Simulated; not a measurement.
# Ni4CeCd, PBE0: a self-consistent calculation at fixed positions

Program: an electronic-structure code (development build), plane waves with its own PAW datasets. The cell matches entry 7222711 of the Crystallography Open Database, at 1.024 times its volume per atom.

## Input

Lengths are in Å, energies in eV and positions fractional. Keys for the starting density, mixing and convergence are left out.

```yaml
crystal:
  lattice:
    - [0.0, 3.562969, 3.562969]
    - [3.562969, 0.0, 3.562969]
    - [3.562969, 3.562969, 0.0]
  atoms:
    - { symbol: Ni, position: [0.62567, 0.62567, 0.62567] }
    - { symbol: Ni, position: [0.12299, 0.62567, 0.62567] }
    - { symbol: Ni, position: [0.62567, 0.62567, 0.12299] }
    - { symbol: Ni, position: [0.62567, 0.12299, 0.62567] }
    - { symbol: Ce, position: [0.25, 0.25, 0.25] }
    - { symbol: Cd, position: [0.0, 0.0, 0.0] }
kpoints:
  mp_grid: { grid: [3, 3, 3], shift: [0, 0, 0] }
magnetization:
  spin_polarized: false
scf:
  occupations: { method: fermi_dirac }
hamiltonian:
  pseudopotentials: { kind: paw }
  xc: pbe0
basis:
  ecutwfc: 420
```

## Result

The hybrid ran on the mesh above. Its free energy and density were then corrected to a 5×5×5 mesh, by adding the change that a PBE run showed between the two meshes.

- Free energy: -38187.3016 eV per cell, -6364.5503 eV per atom (its zero depends on the PAW datasets)
- Valence electrons: 104
- k-points at the start of the run: 4
- Spin: not polarised

Electrons near each atom are the smooth valence density's integral over a sphere (radii in Å: Ni 1.38, Ce 1.40, Cd 1.40). The spheres may overlap, only waves up to 11 Å⁻¹ are summed, and the values aren't ionic charges.

| Atom | Electrons |
|---|---|
| Ni 1 | 17.82 |
| Ni 2 | 17.82 |
| Ni 3 | 17.82 |
| Ni 4 | 17.82 |
| Ce 5 | 9.28 |
| Cd 6 | 18.83 |

Long-wave Fourier components of the smooth valence density, as the integral over the cell of the density times exp(-iG·r), in electrons:

| h k l | d, Å | Re | Im |
|---|---|---|---|
| 0 1 0 | 4.114 | -5.66 | 15.3 |
| 1 0 0 | 4.114 | -5.66 | 15.3 |
| 0 0 1 | 4.114 | -5.66 | 15.3 |
| 1 1 1 | 4.114 | -5.66 | -15.3 |
| 0 1 1 | 3.563 | 8.65 | 0.00 |
| 1 0 1 | 3.563 | 8.65 | 0.00 |
| 1 1 0 | 3.563 | 8.65 | 0.00 |
| 0 1 -1 | 2.519 | 14.8 | 0.00 |
| 1 0 -1 | 2.519 | 14.8 | 0.00 |
| 1 -1 0 | 2.519 | 14.8 | 0.00 |
| 1 2 1 | 2.519 | 14.8 | 0.00 |
| 2 1 1 | 2.519 | 14.8 | 0.00 |
| 1 1 2 | 2.519 | 14.8 | 0.00 |
| 0 2 1 | 2.149 | 25.9 | 17.5 |

This state isn't known to be the ground state. Spin polarisation was switched off, and a magnetic state may lie much lower.
